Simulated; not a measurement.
# Dy3Se6Rb3, a composed functional +U: a self-consistent calculation at fixed positions

Program: an electronic-structure code (development build), plane waves with its own PAW datasets. The cell is a slab in vacuum. It was generated, and needn't be a real material.

## Input

Lengths are in Å, energies in eV and positions fractional. Keys for the starting density, mixing and convergence are left out.

```yaml
crystal:
  lattice:
    - [8.093657, 0.0, 0.0]
    - [-1.069206, -3.956279, 0.0]
    - [0.0, 0.0, 20.73383]
  atoms:
    - { symbol: Dy, position: [0.426801, 0.865777, 0.146178] }
    - { symbol: Dy, position: [0.371364, 0.3456, 0.325264] }
    - { symbol: Dy, position: [0.281841, 0.787947, 0.493275] }
    - { symbol: Se, position: [0.671881, 0.559189, 0.104037] }
    - { symbol: Se, position: [0.56042, 0.943014, 0.273359] }
    - { symbol: Se, position: [0.478763, 0.359956, 0.435881] }
    - { symbol: Se, position: [0.275459, 0.833286, 0.029724] }
    - { symbol: Se, position: [0.226902, 0.274987, 0.202495] }
    - { symbol: Se, position: [0.153111, 0.726212, 0.36516] }
    - { symbol: Rb, position: [0.992365, 0.183062, 0.070835] }
    - { symbol: Rb, position: [0.884263, 0.60513, 0.233579] }
    - { symbol: Rb, position: [0.834248, 0.05028, 0.400271] }
kpoints:
  mp_grid: { grid: [3, 5, 1], shift: [0.0, 0.5, 0.0] }
magnetization:
  spin_polarized: false
scf:
  occupations: { method: cold, width: 0.0103 }
hamiltonian:
  pseudopotentials: { kind: paw }
  xc: { exchange: { rpbe: 0.58, slater: 0.42 }, correlation: lyp }
  hubbard:
    projectors: all-electron-ortho-atomic
    sites: [{ species: Dy, l: f, u_eff: 7.45 }]
basis:
  ecutwfc: 420
```

## Result

- Free energy: -73597.4829 eV per cell, -6133.1236 eV per atom (its zero depends on the PAW datasets)
- Energy extrapolated to zero smearing: -73597.4829 eV per cell
- Valence electrons: 183
- k-points at the start of the run: 8
- Spin: not polarised

Electrons near each atom are the smooth valence density's integral over a sphere (radii in Å: Dy 1.40, Se 1.40, Rb 1.40). The spheres may overlap, only waves up to 11 Å⁻¹ are summed, and the values aren't ionic charges.

| Atom | Electrons |
|---|---|
| Dy 1 | 17.96 |
| Dy 2 | 18.16 |
| Dy 3 | 17.99 |
| Se 4 | 14.95 |
| Se 5 | 15.14 |
| Se 6 | 15.22 |
| Se 7 | 14.84 |
| Se 8 | 15.09 |
| Se 9 | 15.13 |
| Rb 10 | 7.51 |
| Rb 11 | 7.48 |
| Rb 12 | 7.46 |

Eigenvalues of the Hubbard occupation matrices (for one spin):

- Dy 1 4f: 0.00 0.01 0.81 0.99 1.00 1.00 1.00
- Dy 2 4f: 0.00 0.01 0.84 0.99 1.00 1.00 1.00
- Dy 3 4f: 0.00 0.00 0.99 1.00 1.00 1.00 1.00

Long-wave Fourier components of the smooth valence density, as its integral over the cell times exp(-iG·r), in electrons:

| h k l | d, Å | Re | Im |
|---|---|---|---|
| 0 0 1 | 20.734 | -9.39 | -113 |
| 0 0 2 | 10.367 | 2.12 | 0.41 |
| 1 0 0 | 7.813 | -43.2 | -52.4 |
| 1 0 1 | 7.311 | -16.6 | 43.8 |
| 1 0 -1 | 7.311 | 29.7 | -13.7 |
| 0 0 3 | 6.911 | -6.20 | -34.9 |
| 1 0 2 | 6.240 | 14.7 | -11.3 |
| 1 0 -2 | 6.240 | -6.41 | -15.3 |
| 0 0 4 | 5.184 | -2.97 | -4.87 |
| 1 0 3 | 5.177 | 10.1 | 3.89 |
| 1 0 -3 | 5.177 | 13.6 | -5.07 |
| 1 0 4 | 4.319 | 2.28 | -17.2 |
| 1 0 -4 | 4.319 | -2.21 | -14.3 |
| 0 0 5 | 4.147 | -11.9 | -6.60 |

A later search on this cell and these settings reached a state 1.7 meV per atom lower, so the state above isn't the ground state.
